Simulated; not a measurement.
# Cd6LuO, a composed functional: a self-consistent calculation at fixed positions

Program: an electronic-structure code (development build), plane waves with its own PAW datasets. The cell is a stack of two films. It was generated, and needn't be a real material.

## Input

Lengths are in Å, energies in eV and positions fractional. Keys for the starting density, mixing and convergence are left out.

```yaml
crystal:
  lattice:
    - [3.506737, -0.001748, -0.010223]
    - [1.75488, -2.93666, 0.038239]
    - [-0.057707, -0.282566, 17.454118]
  atoms:
    - { symbol: Cd, position: [0.105479, 0.691776, 0.168542] }
    - { symbol: Cd, position: [0.10804, 0.770053, 0.437536] }
    - { symbol: Cd, position: [0.114745, 0.792225, 0.699911] }
    - { symbol: Cd, position: [0.848441, 0.436736, 0.05073] }
    - { symbol: Cd, position: [0.784219, 0.375791, 0.308094] }
    - { symbol: Cd, position: [0.730142, 0.523734, 0.573586] }
    - { symbol: Lu, position: [0.384837, 0.620528, 0.92795] }
    - { symbol: O, position: [0.880992, 0.844599, 0.809735] }
kpoints:
  mp_grid: { grid: [6, 6, 1], shift: [0.5, 0.0, 0.0] }
magnetization:
  spin_polarized: false
scf:
  occupations: { method: fermi_dirac }
  lower_state_search: "off"
hamiltonian:
  pseudopotentials: { kind: paw }
  xc:
    exchange: { pbe: { weight: 1.0, kappa: 1.239, mu: 0.1454 } }
    correlation: pbe
basis:
  ecutwfc: 420
```

## Result

- Free energy: -64371.1493 eV per cell, -8046.3937 eV per atom (its zero depends on the PAW datasets)
- Energy extrapolated to zero smearing: -64371.0909 eV per cell
- Valence electrons: 151
- k-points at the start of the run: 18
- Spin: not polarised

Electrons near each atom are the smooth valence density's integral over a sphere (radii in Å: Cd 1.40, Lu 1.40, O 0.95). The spheres may overlap, only waves up to 11 Å⁻¹ are summed, and the values aren't ionic charges.

| Atom | Electrons |
|---|---|
| Cd 1 | 18.74 |
| Cd 2 | 18.67 |
| Cd 3 | 18.72 |
| Cd 4 | 18.96 |
| Cd 5 | 18.66 |
| Cd 6 | 18.68 |
| Lu 7 | 22.84 |
| O 8 | 5.47 |

Long-wave Fourier components of the smooth valence density, as its integral over the cell times exp(-iG·r), in electrons:

| h k l | d, Å | Re | Im |
|---|---|---|---|
| 0 0 1 | 17.448 | 3.72 | -5.45 |
| 0 0 2 | 8.724 | 11.0 | -5.11 |
| 0 0 3 | 5.816 | 12.1 | 4.06 |
| 0 0 4 | 4.362 | -4.79 | 13.2 |
| 0 0 5 | 3.490 | -12.5 | 11.3 |
| 1 1 0 | 3.012 | 45.2 | -4.52 |
| 1 0 0 | 3.009 | 30.7 | 3.57 |
| 1 0 -1 | 2.976 | -19.8 | 3.24 |
| 1 1 1 | 2.973 | -5.26 | 4.49 |
| 1 1 -1 | 2.963 | 4.33 | -4.29 |
| 1 0 1 | 2.954 | -0.15 | -20.6 |
| 0 1 0 | 2.935 | -44.1 | 41.0 |
| 0 1 1 | 2.909 | -27.4 | 8.81 |
| 0 0 6 | 2.908 | -13.4 | 0.17 |

This state isn't known to be the ground state.
